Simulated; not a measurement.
# SrNiO3, a composed functional: a self-consistent calculation at fixed positions

Program: an electronic-structure code (development build), plane waves with its own PAW datasets. The cell is a known structure type with other elements put in, at an estimated volume. It was generated, and needn't be a real material.

## Input

Lengths are in Å, energies in eV and positions fractional. Keys for the starting density, mixing and convergence are left out.

```yaml
crystal:
  lattice:
    - [3.738481, 0.0, 0.0]
    - [0.0, 3.738481, 0.0]
    - [0.0, 0.0, 3.738481]
  atoms:
    - { symbol: Sr, position: [0.5, 0.5, 0.5] }
    - { symbol: Ni, position: [0.0, 0.0, 0.0], spin: 2.0 }
    - { symbol: O, position: [0.5, 0.0, 0.0] }
    - { symbol: O, position: [0.0, 0.5, 0.0] }
    - { symbol: O, position: [0.0, 0.0, 0.5] }
kpoints:
  mp_grid: { grid: [5, 5, 5], shift: [0, 0, 0] }
magnetization:
  spin_polarized: true
scf:
  occupations: { method: fermi_dirac }
hamiltonian:
  pseudopotentials: { kind: paw }
  xc:
    exchange: pbe
    correlation: pbe
    exx: { coeff: 0.169, omega: 0.166 }
basis:
  ecutwfc: 420
```

## Result

- Free energy: -11085.8828 eV per cell, -2217.1766 eV per atom (its zero depends on the PAW datasets)
- Energy extrapolated to zero smearing: -11085.8591 eV per cell
- Valence electrons: 46
- k-points at the start of the run: 10
- Spin: collinear
- Total spin moment of the cell: about 0.0 μB

Electrons near each atom are the smooth valence density's integral over a sphere (radii in Å: Sr 1.40, Ni 1.38, O 0.95). The spheres may overlap, only waves up to 11 Å⁻¹ are summed, and the values aren't ionic charges. The spin moments are the program's own, from other spheres that don't overlap.

| Atom | Electrons | Spin moment, μB |
|---|---|---|
| Sr 1 | 8.17 | 0.01 |
| Ni 2 | 19.06 | 0.82 |
| O 3 | 5.70 | -0.27 |
| O 4 | 5.70 | -0.27 |
| O 5 | 5.70 | -0.27 |

Long-wave Fourier components of the smooth valence density, as the integral over the cell of the density times exp(-iG·r), in electrons:

| h k l | d, Å | Re | Im |
|---|---|---|---|
| 0 0 1 | 3.739 | 13.7 | 0.00 |
| 0 1 0 | 3.739 | 13.7 | 0.00 |
| 1 0 0 | 3.739 | 13.7 | 0.00 |
| 0 1 1 | 2.643 | 12.3 | 0.00 |
| 0 1 -1 | 2.643 | 12.3 | 0.00 |
| 1 0 1 | 2.643 | 12.3 | 0.00 |
| 1 0 -1 | 2.643 | 12.3 | 0.00 |
| 1 1 0 | 2.643 | 12.3 | 0.00 |
| 1 -1 0 | 2.643 | 12.3 | 0.00 |
| 1 1 1 | 2.158 | -1.70 | 0.00 |
| 1 1 -1 | 2.158 | -1.70 | 0.00 |
| 1 -1 1 | 2.158 | -1.70 | 0.00 |
| 1 -1 -1 | 2.158 | -1.70 | 0.00 |
| 0 0 2 | 1.869 | 19.9 | 0.00 |

This state isn't known to be the ground state.
